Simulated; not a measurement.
# N2Sm2, PBE: a self-consistent calculation at fixed positions

Program: an electronic-structure code (development build), plane waves with its own PAW datasets. The cell matches entry 1537955 of the Crystallography Open Database, at 0.990 times its volume per atom.

## Input

Lengths are in Å, energies in eV and positions fractional. Keys for the starting density, mixing and convergence are left out.

```yaml
crystal:
  lattice:
    - [2.50570482, 2.50570482, 5.01140963]
    - [5.01140963, 2.50570482, 2.50570482]
    - [2.50570482, 5.01140963, 2.50570482]
  atoms:
    - { symbol: "N", position: [0.0, 0.0, 0.0] }
    - { symbol: "N", position: [0.5, 0.5, 0.5] }
    - { symbol: Sm, position: [0.25, 0.25, 0.25], spin: 5.0 }
    - { symbol: Sm, position: [0.75, 0.75, 0.75], spin: 5.0 }
kpoints:
  mp_grid: { grid: [6, 6, 6], shift: [0.0, 0.0, 0.0] }
magnetization:
  spin_polarized: true
scf:
  occupations: { method: gaussian, width: 0.0616 }
hamiltonian:
  pseudopotentials: { kind: paw }
  xc: pbe
basis:
  ecutwfc: 420
```

## Result

- Free energy: -17261.4141 eV per cell, -4315.3535 eV per atom (its zero depends on the PAW datasets)
- Energy extrapolated to zero smearing: -17261.4010 eV per cell
- Valence electrons: 42
- k-points at the start of the run: 112 (the crystal's symmetry wasn't imposed)
- Spin: collinear
- Total spin moment of the cell: about 10.0 μB

Electrons near each atom are the smooth valence density's integral over a sphere (radii in Å: N 1.02, Sm 1.40). The spheres may overlap, only waves up to 11 Å⁻¹ are summed, and the values aren't ionic charges. The spin moments are the program's own, from other spheres that don't overlap.

| Atom | Electrons | Spin moment, μB |
|---|---|---|
| N 1 | 4.77 | -0.32 |
| N 2 | 4.77 | -0.32 |
| Sm 3 | 13.81 | 5.05 |
| Sm 4 | 13.81 | 5.06 |

Long-wave Fourier components of the smooth valence density, as its integral over the cell times exp(-iG·r), in electrons:

| h k l | d, Å | Re | Im |
|---|---|---|---|
| 2 2 2 | 2.893 | -9.98 | 0.00 |
| 0 1 1 | 2.893 | -9.98 | 0.00 |
| 1 1 0 | 2.893 | -9.98 | 0.00 |
| 1 0 1 | 2.893 | -9.98 | 0.00 |
| 1 2 1 | 2.506 | 20.1 | 0.00 |
| 2 1 1 | 2.506 | 20.1 | 0.00 |
| 1 1 2 | 2.506 | 20.1 | 0.00 |
| 2 3 3 | 1.772 | 11.0 | 0.00 |
| 3 3 2 | 1.772 | 11.0 | 0.00 |
| 3 2 3 | 1.772 | 11.0 | 0.00 |
| 1 -1 0 | 1.772 | 11.0 | 0.00 |
| 0 1 -1 | 1.772 | 11.0 | 0.00 |
| 1 0 -1 | 1.772 | 11.0 | 0.00 |
| 1 -1 1 | 1.528 | 0.00 | -0.02 |

This state isn't known to be the ground state. An open f shell has many self-consistent states, and a run often ends in a higher one.
